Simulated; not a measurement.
# Lu4Rh4B8, r2SCAN: a self-consistent calculation at fixed positions

Program: an electronic-structure code (development build), plane waves with its own PAW datasets. The cell is a known structure type with other elements put in, then strained and with its atoms displaced. It was generated, and needn't be a real material.

## Input

Lengths are in Å, energies in eV and positions fractional. Keys for the starting density, mixing and convergence are left out.

```yaml
crystal:
  lattice:
    - [5.714042, -0.026234, -0.013259]
    - [-0.023614, 5.168622, -0.002486]
    - [-0.014343, -0.002988, 6.104993]
  atoms:
    - { symbol: Lu, position: [0.000485, 0.250038, 0.171846] }
    - { symbol: Lu, position: [0.482317, 0.745943, 0.663533] }
    - { symbol: Lu, position: [0.514867, 0.249581, 0.343688] }
    - { symbol: Lu, position: [0.98219, 0.746102, 0.83279] }
    - { symbol: Rh, position: [0.189889, 0.249222, 0.680206] }
    - { symbol: Rh, position: [0.320213, 0.742262, 0.182433] }
    - { symbol: Rh, position: [0.684308, 0.256377, 0.821535] }
    - { symbol: Rh, position: [0.822567, 0.755488, 0.315756] }
    - { symbol: B, position: [0.362641, 0.08004, 0.966771] }
    - { symbol: B, position: [0.141508, 0.916571, 0.464243] }
    - { symbol: B, position: [0.863787, 0.412913, 0.531556] }
    - { symbol: B, position: [0.639192, 0.587248, 0.02843] }
    - { symbol: B, position: [0.640775, 0.919859, 0.037888] }
    - { symbol: B, position: [0.854014, 0.091402, 0.530603] }
    - { symbol: B, position: [0.145542, 0.589117, 0.453583] }
    - { symbol: B, position: [0.361477, 0.424518, 0.964987] }
kpoints:
  mp_grid: { grid: [3, 4, 3], shift: [0.0, 0.0, 0.0] }
magnetization:
  spin_polarized: false
scf:
  occupations: { method: fermi_dirac, width: 0.0227 }
  lower_state_search: "off"
hamiltonian:
  pseudopotentials: { kind: paw }
  xc: r2scan
basis:
  ecutwfc: 500
```

## Result

- Free energy: -85900.4306 eV per cell, -5368.7769 eV per atom (its zero depends on the PAW datasets)
- Energy extrapolated to zero smearing: -85900.4296 eV per cell
- Valence electrons: 192
- k-points at the start of the run: 19
- Spin: not polarised

Electrons near each atom are the smooth valence density's integral over a sphere (radii in Å: Lu 1.40, Rh 1.40, B 1.15). The spheres may overlap, only waves up to 11 Å⁻¹ are summed, and the values aren't ionic charges.

| Atom | Electrons |
|---|---|
| Lu 1 | 23.24 |
| Lu 2 | 23.24 |
| Lu 3 | 23.24 |
| Lu 4 | 23.20 |
| Rh 5 | 16.81 |
| Rh 6 | 16.91 |
| Rh 7 | 16.85 |
| Rh 8 | 16.86 |
| B 9 | 3.24 |
| B 10 | 3.34 |
| B 11 | 3.36 |
| B 12 | 3.38 |
| B 13 | 3.34 |
| B 14 | 3.36 |
| B 15 | 3.38 |
| B 16 | 3.31 |

Long-wave Fourier components of the smooth valence density, as its integral over the cell times exp(-iG·r), in electrons:

| h k l | d, Å | Re | Im |
|---|---|---|---|
| 0 0 1 | 6.105 | -1.99 | -0.36 |
| 1 0 0 | 5.714 | -0.35 | 1.71 |
| 0 1 0 | 5.168 | -1.72 | 0.04 |
| 1 0 -1 | 4.181 | 20.3 | 3.63 |
| 1 0 1 | 4.162 | 23.4 | 0.46 |
| 0 1 -1 | 3.947 | 18.7 | 2.69 |
| 0 1 1 | 3.943 | -20.2 | 0.31 |
| 1 -1 0 | 3.851 | -1.34 | 0.20 |
| 1 1 0 | 3.816 | 2.52 | 0.90 |
| 1 -1 -1 | 3.260 | -12.4 | -1.18 |
| 1 -1 1 | 3.253 | -7.15 | 2.04 |
| 1 1 -1 | 3.241 | 9.04 | 1.04 |
| 1 1 1 | 3.230 | 9.19 | -2.38 |
| 0 0 2 | 3.053 | -51.0 | 1.57 |

This state isn't known to be the ground state.
